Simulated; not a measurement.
# Au2La2Zn4, r2SCAN: a self-consistent calculation at fixed positions

Program: an electronic-structure code (development build), plane waves with its own PAW datasets. The cell is a known structure type with other elements put in, then strained and with its atoms displaced. It was generated, and needn't be a real material.

## Input

Lengths are in Å, energies in eV and positions fractional. Keys for the starting density, mixing and convergence are left out.

```yaml
crystal:
  lattice:
    - [4.499618, 0.049426, 0.05731]
    - [2.191763, -5.437503, 0.011996]
    - [-0.102664, -0.025411, -8.232349]
  atoms:
    - { symbol: Au, position: [0.803746, 0.460493, 0.735439] }
    - { symbol: Au, position: [0.253525, 0.509759, 0.24307] }
    - { symbol: La, position: [0.083342, 0.859811, 0.74788] }
    - { symbol: La, position: [0.963516, 0.099205, 0.261928] }
    - { symbol: Zn, position: [0.3547, 0.314204, 0.949661] }
    - { symbol: Zn, position: [0.664782, 0.720673, 0.474019] }
    - { symbol: Zn, position: [0.650331, 0.699563, 0.041434] }
    - { symbol: Zn, position: [0.347342, 0.297568, 0.572193] }
kpoints:
  mp_grid: { grid: [4, 4, 3], shift: [0.5, 0.5, 0.0] }
magnetization:
  spin_polarized: false
scf:
  occupations: { method: fermi_dirac }
  lower_state_search: "off"
hamiltonian:
  pseudopotentials: { kind: paw }
  xc: r2scan
basis:
  ecutwfc: 500
```

## Result

- Free energy: -52161.9377 eV per cell, -6520.2422 eV per atom (its zero depends on the PAW datasets)
- Energy extrapolated to zero smearing: -52161.8634 eV per cell
- Valence electrons: 108
- k-points at the start of the run: 24
- Spin: not polarised

Electrons near each atom are the smooth valence density's integral over a sphere (radii in Å: Au 1.40, La 1.40, Zn 1.40). The spheres may overlap, only waves up to 11 Å⁻¹ are summed, and the values aren't ionic charges.

| Atom | Electrons |
|---|---|
| Au 1 | 17.90 |
| Au 2 | 17.84 |
| La 3 | 8.09 |
| La 4 | 8.07 |
| Zn 5 | 11.05 |
| Zn 6 | 11.09 |
| Zn 7 | 10.99 |
| Zn 8 | 11.06 |

Long-wave Fourier components of the smooth valence density, as its integral over the cell times exp(-iG·r), in electrons:

| h k l | d, Å | Re | Im |
|---|---|---|---|
| 0 0 1 | 8.230 | -1.33 | 3.70 |
| 0 1 0 | 5.461 | -33.5 | -0.92 |
| 0 1 1 | 4.563 | 4.75 | -2.15 |
| 0 1 -1 | 4.539 | -8.94 | 2.01 |
| 1 0 0 | 4.191 | -6.71 | -1.92 |
| 1 1 0 | 4.128 | -12.9 | 1.73 |
| 0 0 2 | 4.115 | -9.26 | -6.82 |
| 1 0 -1 | 3.774 | 11.9 | -5.03 |
| 1 1 -1 | 3.721 | -12.6 | 5.51 |
| 1 0 1 | 3.696 | -15.9 | -0.25 |
| 1 1 1 | 3.659 | 16.8 | -1.78 |
| 0 1 2 | 3.296 | 9.39 | 9.81 |
| 0 1 -2 | 3.277 | 10.3 | 0.50 |
| 1 0 -2 | 2.974 | -26.5 | 3.40 |

This state isn't known to be the ground state.
